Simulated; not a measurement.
# Sr2F2Cl2, r2SCAN: a self-consistent calculation at fixed positions

Program: an electronic-structure code (development build), plane waves with its own PAW datasets. The cell is strained, with displaced atoms. It was generated, and needn't be a real material.

## Input

Lengths are in Å, energies in eV and positions fractional. Keys for the starting density, mixing and convergence are left out.

```yaml
crystal:
  lattice:
    - [4.247353, 0.058533, 0.042126]
    - [0.058533, 4.068784, 0.054628]
    - [0.071041, 0.092124, 6.746361]
  atoms:
    - { symbol: Sr, position: [0.213464, 0.251226, 0.19398] }
    - { symbol: Sr, position: [0.724733, 0.742272, 0.785697] }
    - { symbol: F, position: [0.734059, 0.250418, 0.010408] }
    - { symbol: F, position: [0.249868, 0.736045, 0.001286] }
    - { symbol: Cl, position: [0.195532, 0.268651, 0.630522] }
    - { symbol: Cl, position: [0.725583, 0.736491, 0.353068] }
kpoints:
  mp_grid: { grid: [4, 5, 3], shift: [0.0, 0.0, 0.5] }
magnetization:
  spin_polarized: false
scf:
  occupations: { method: fermi_dirac }
  lower_state_search: "off"
hamiltonian:
  pseudopotentials: { kind: paw }
  xc: r2scan
basis:
  ecutwfc: 500
```

## Result

- Free energy: -10912.4020 eV per cell, -1818.7337 eV per atom (its zero depends on the PAW datasets)
- Energy extrapolated to zero smearing: -10912.4020 eV per cell
- Valence electrons: 48
- k-points at the start of the run: 31
- Spin: not polarised

Electrons near each atom are the smooth valence density's integral over a sphere (radii in Å: Sr 1.40, F 0.96, Cl 1.28). The spheres may overlap, only waves up to 11 Å⁻¹ are summed, and the values aren't ionic charges.

| Atom | Electrons |
|---|---|
| Sr 1 | 8.05 |
| Sr 2 | 7.99 |
| F 3 | 6.76 |
| F 4 | 6.76 |
| Cl 5 | 6.29 |
| Cl 6 | 6.29 |

Long-wave Fourier components of the smooth valence density, as the integral over the cell of the density times exp(-iG·r), in electrons:

| h k l | d, Å | Re | Im |
|---|---|---|---|
| 0 0 1 | 6.744 | 10.2 | -0.66 |
| 1 0 0 | 4.245 | 0.76 | 0.29 |
| 0 1 0 | 4.066 | -1.91 | -0.02 |
| 1 0 1 | 3.625 | -4.60 | -0.89 |
| 1 0 -1 | 3.561 | 2.62 | -0.13 |
| 0 1 1 | 3.524 | -4.30 | -0.67 |
| 0 1 -1 | 3.442 | 4.13 | -0.07 |
| 0 0 2 | 3.372 | 1.56 | -2.13 |
| 1 1 0 | 2.978 | -4.86 | -2.57 |
| 1 -1 0 | 2.897 | 4.32 | 3.19 |
| 1 1 1 | 2.759 | 12.1 | 1.04 |
| 1 1 -1 | 2.691 | 12.0 | 1.70 |
| 1 -1 -1 | 2.667 | -11.3 | -0.85 |
| 1 0 2 | 2.666 | -9.81 | -3.45 |

This state isn't known to be the ground state.
